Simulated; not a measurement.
# Tm2BiDyO6, PBE: a self-consistent calculation at fixed positions

Program: an electronic-structure code (development build), plane waves with its own PAW datasets. The cell is a known structure type with other elements put in, at an estimated volume. It was generated, and needn't be a real material.

## Input

Lengths are in Å, energies in eV and positions fractional. Keys for the starting density, mixing and convergence are left out.

```yaml
crystal:
  lattice:
    - [0.0, 4.040778, 4.040778]
    - [4.040778, 0.0, 4.040778]
    - [4.040778, 4.040778, 0.0]
  atoms:
    - { symbol: Tm, position: [0.25, 0.25, 0.25] }
    - { symbol: Tm, position: [0.75, 0.75, 0.75] }
    - { symbol: Bi, position: [0.0, 0.0, 0.0] }
    - { symbol: Dy, position: [0.5, 0.5, 0.5] }
    - { symbol: O, position: [0.758, 0.242, 0.242] }
    - { symbol: O, position: [0.242, 0.758, 0.242] }
    - { symbol: O, position: [0.242, 0.758, 0.758] }
    - { symbol: O, position: [0.758, 0.242, 0.758] }
    - { symbol: O, position: [0.242, 0.242, 0.758] }
    - { symbol: O, position: [0.758, 0.758, 0.242] }
kpoints:
  mp_grid: { grid: [4, 4, 4], shift: [0.0, 0.0, 0.0] }
magnetization:
  spin_polarized: false
scf:
  occupations: { method: fermi_dirac }
  lower_state_search: "off"
hamiltonian:
  pseudopotentials: { kind: paw }
  xc: pbe
basis:
  ecutwfc: 420
```

## Result

- Free energy: -52229.3958 eV per cell, -5222.9396 eV per atom (its zero depends on the PAW datasets)
- Energy extrapolated to zero smearing: -52228.6503 eV per cell
- Valence electrons: 117
- k-points at the start of the run: 8
- Spin: not polarised

Electrons near each atom are the smooth valence density's integral over a sphere (radii in Å: Tm 1.40, Bi 1.40, Dy 1.40, O 0.95). The spheres may overlap, only waves up to 11 Å⁻¹ are summed, and the values aren't ionic charges.

| Atom | Electrons |
|---|---|
| Tm 1 | 20.78 |
| Tm 2 | 20.78 |
| Bi 3 | 14.18 |
| Dy 4 | 18.79 |
| O 5 | 5.79 |
| O 6 | 5.79 |
| O 7 | 5.79 |
| O 8 | 5.79 |
| O 9 | 5.79 |
| O 10 | 5.79 |

Long-wave Fourier components of the smooth valence density, as its integral over the cell times exp(-iG·r), in electrons:

| h k l | d, Å | Re | Im |
|---|---|---|---|
| 0 0 1 | 4.666 | -3.50 | 0.00 |
| 0 1 0 | 4.666 | -3.50 | 0.00 |
| 1 0 0 | 4.666 | -3.50 | 0.00 |
| 1 1 1 | 4.666 | -3.50 | 0.00 |
| 0 1 1 | 4.041 | -0.67 | 0.00 |
| 1 0 1 | 4.041 | -0.67 | 0.00 |
| 1 1 0 | 4.041 | -0.67 | 0.00 |
| 0 1 -1 | 2.857 | 41.8 | 0.00 |
| 1 0 -1 | 2.857 | 41.8 | 0.00 |
| 1 1 2 | 2.857 | 41.8 | 0.00 |
| 1 -1 0 | 2.857 | 41.8 | 0.00 |
| 1 2 1 | 2.857 | 41.8 | 0.00 |
| 2 1 1 | 2.857 | 41.8 | 0.00 |
| 0 1 2 | 2.437 | -4.96 | 0.00 |

This state isn't known to be the ground state.
